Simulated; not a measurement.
# Ge2Cl6Rb2, PBE: a self-consistent calculation at fixed positions

Program: an electronic-structure code (development build), plane waves with its own PAW datasets. The cell is strained, with displaced atoms. It was generated, and needn't be a real material.

## Input

Lengths are in Å, energies in eV and positions fractional. Keys for the starting density, mixing and convergence are left out.

```yaml
crystal:
  lattice:
    - [8.168618, -0.19858, -0.05013]
    - [-0.172552, 6.913731, -0.21173]
    - [-1.703574, -0.129213, 5.660103]
  atoms:
    - { symbol: Ge, position: [0.120369, 0.261996, 0.057533] }
    - { symbol: Ge, position: [0.873914, 0.752704, 0.929306] }
    - { symbol: Cl, position: [0.130101, 0.246797, 0.673988] }
    - { symbol: Cl, position: [0.867458, 0.757341, 0.333095] }
    - { symbol: Cl, position: [0.321382, 0.012587, 0.191293] }
    - { symbol: Cl, position: [0.672524, 0.504824, 0.817432] }
    - { symbol: Cl, position: [0.662985, 0.978807, 0.799521] }
    - { symbol: Cl, position: [0.314884, 0.486351, 0.167533] }
    - { symbol: Rb, position: [0.706235, 0.250163, 0.318152] }
    - { symbol: Rb, position: [0.288761, 0.738293, 0.69373] }
kpoints:
  mp_grid: { grid: [3, 3, 3], shift: [0.5, 0.5, 0.0] }
magnetization:
  spin_polarized: false
scf:
  occupations: { method: cold, width: 0.0232 }
  lower_state_search: "off"
hamiltonian:
  pseudopotentials: { kind: paw }
  xc: pbe
basis:
  ecutwfc: 420
```

## Result

- Free energy: -21614.5848 eV per cell, -2161.4585 eV per atom (its zero depends on the PAW datasets)
- Energy extrapolated to zero smearing: -21614.5848 eV per cell
- Valence electrons: 88
- k-points at the start of the run: 14
- Spin: not polarised

Electrons near each atom are the smooth valence density's integral over a sphere (radii in Å: Ge 1.40, Cl 1.28, Rb 1.40). The spheres may overlap, only waves up to 11 Å⁻¹ are summed, and the values aren't ionic charges.

| Atom | Electrons |
|---|---|
| Ge 1 | 12.98 |
| Ge 2 | 12.74 |
| Cl 3 | 6.23 |
| Cl 4 | 6.20 |
| Cl 5 | 6.21 |
| Cl 6 | 6.25 |
| Cl 7 | 6.22 |
| Cl 8 | 6.33 |
| Rb 9 | 7.43 |
| Rb 10 | 7.43 |

Long-wave Fourier components of the smooth valence density, as its integral over the cell times exp(-iG·r), in electrons:

| h k l | d, Å | Re | Im |
|---|---|---|---|
| 1 0 0 | 7.795 | 11.6 | -0.17 |
| 0 1 0 | 6.898 | -0.80 | -0.01 |
| 0 0 1 | 5.642 | 20.7 | 1.58 |
| 1 0 -1 | 5.391 | 15.2 | -1.30 |
| 1 -1 0 | 5.340 | 13.2 | 1.42 |
| 1 1 0 | 5.007 | -14.3 | 0.91 |
| 0 1 -1 | 4.504 | 10.7 | 0.10 |
| 1 1 -1 | 4.276 | -18.7 | 0.02 |
| 0 1 1 | 4.242 | -14.0 | -0.58 |
| 1 -1 -1 | 4.220 | 18.8 | 0.54 |
| 1 0 1 | 4.037 | 3.53 | -1.41 |
| 2 0 0 | 3.898 | -20.6 | -1.28 |
| 2 0 -1 | 3.771 | -8.14 | -0.66 |
| 1 -1 1 | 3.608 | 11.6 | 2.06 |

This state isn't known to be the ground state.
